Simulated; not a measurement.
# Au2YSi2, HSE06 with spin-orbit coupling: a self-consistent calculation at fixed positions

Program: an electronic-structure code (development build), plane waves with its own PAW datasets. The cell is a known structure type with other elements put in, then strained and with its atoms displaced. It was generated, and needn't be a real material.

## Input

Lengths are in Å, energies in eV and positions fractional. Keys for the starting density, mixing and convergence are left out.

```yaml
crystal:
  lattice:
    - [-0.028777, 4.331727, -0.115484]
    - [4.395896, -0.028777, -0.028988]
    - [2.217191, 2.285457, -5.051427]
  atoms:
    - { symbol: Au, position: [0.76401, 0.242301, 0.51858] }
    - { symbol: Au, position: [0.252524, 0.746225, 0.463299] }
    - { symbol: "Y", position: [0.029717, 0.92872, 0.03595] }
    - { symbol: Si, position: [0.359413, 0.364646, 0.279586] }
    - { symbol: Si, position: [0.574562, 0.665332, 0.755407] }
kpoints:
  mp_grid: { grid: [3, 3, 2], shift: [0, 0, 0] }
magnetization:
  noncollinear: true
  spin_orbit: true
scf:
  occupations: { method: gaussian, width: 0.2696 }
hamiltonian:
  pseudopotentials: { kind: paw_fr }
  xc: hse06
basis:
  ecutwfc: 420
```

## Result

The hybrid ran on the mesh above. Its free energy and density were then corrected to a 5×5×4 mesh, by adding the change that a PBE run showed between the two meshes.

- Free energy: -31455.9132 eV per cell, -6291.1826 eV per atom (its zero depends on the PAW datasets)
- Valence electrons: 57
- k-points at the start of the run: 10
- Spin: spinor wavefunctions, with every site's spin moment under 0.01 μB

Electrons near each atom are the smooth valence density's integral over a sphere (radii in Å: Au 1.40, Y 1.40, Si 1.40). The spheres may overlap, only waves up to 11 Å⁻¹ are summed, and the values aren't ionic charges.

| Atom | Electrons |
|---|---|
| Au 1 | 18.21 |
| Au 2 | 18.20 |
| Y 3 | 8.78 |
| Si 4 | 3.81 |
| Si 5 | 3.52 |

Long-wave Fourier components of the smooth valence density, as its integral over the cell times exp(-iG·r), in electrons:

| h k l | d, Å | Re | Im |
|---|---|---|---|
| 0 0 1 | 4.973 | -23.5 | -3.54 |
| 1 0 1 | 4.048 | -1.93 | -3.08 |
| 0 1 1 | 4.041 | 8.37 | 2.60 |
| 0 1 0 | 4.000 | 4.23 | 3.26 |
| 1 0 0 | 3.892 | 4.69 | -1.93 |
| 1 -1 0 | 3.105 | -17.6 | -0.36 |
| 1 1 1 | 3.062 | -15.9 | -0.78 |
| 1 0 2 | 2.703 | 12.8 | -2.25 |
| 1 -1 1 | 2.668 | 22.7 | -4.17 |
| 1 1 2 | 2.665 | 23.6 | 1.10 |
| 0 1 2 | 2.665 | -1.47 | -1.37 |
| 0 1 -1 | 2.630 | 0.64 | 2.86 |
| 1 -1 -1 | 2.600 | 24.0 | -4.54 |
| 1 0 -1 | 2.566 | 7.64 | 0.12 |

This state isn't known to be the ground state.
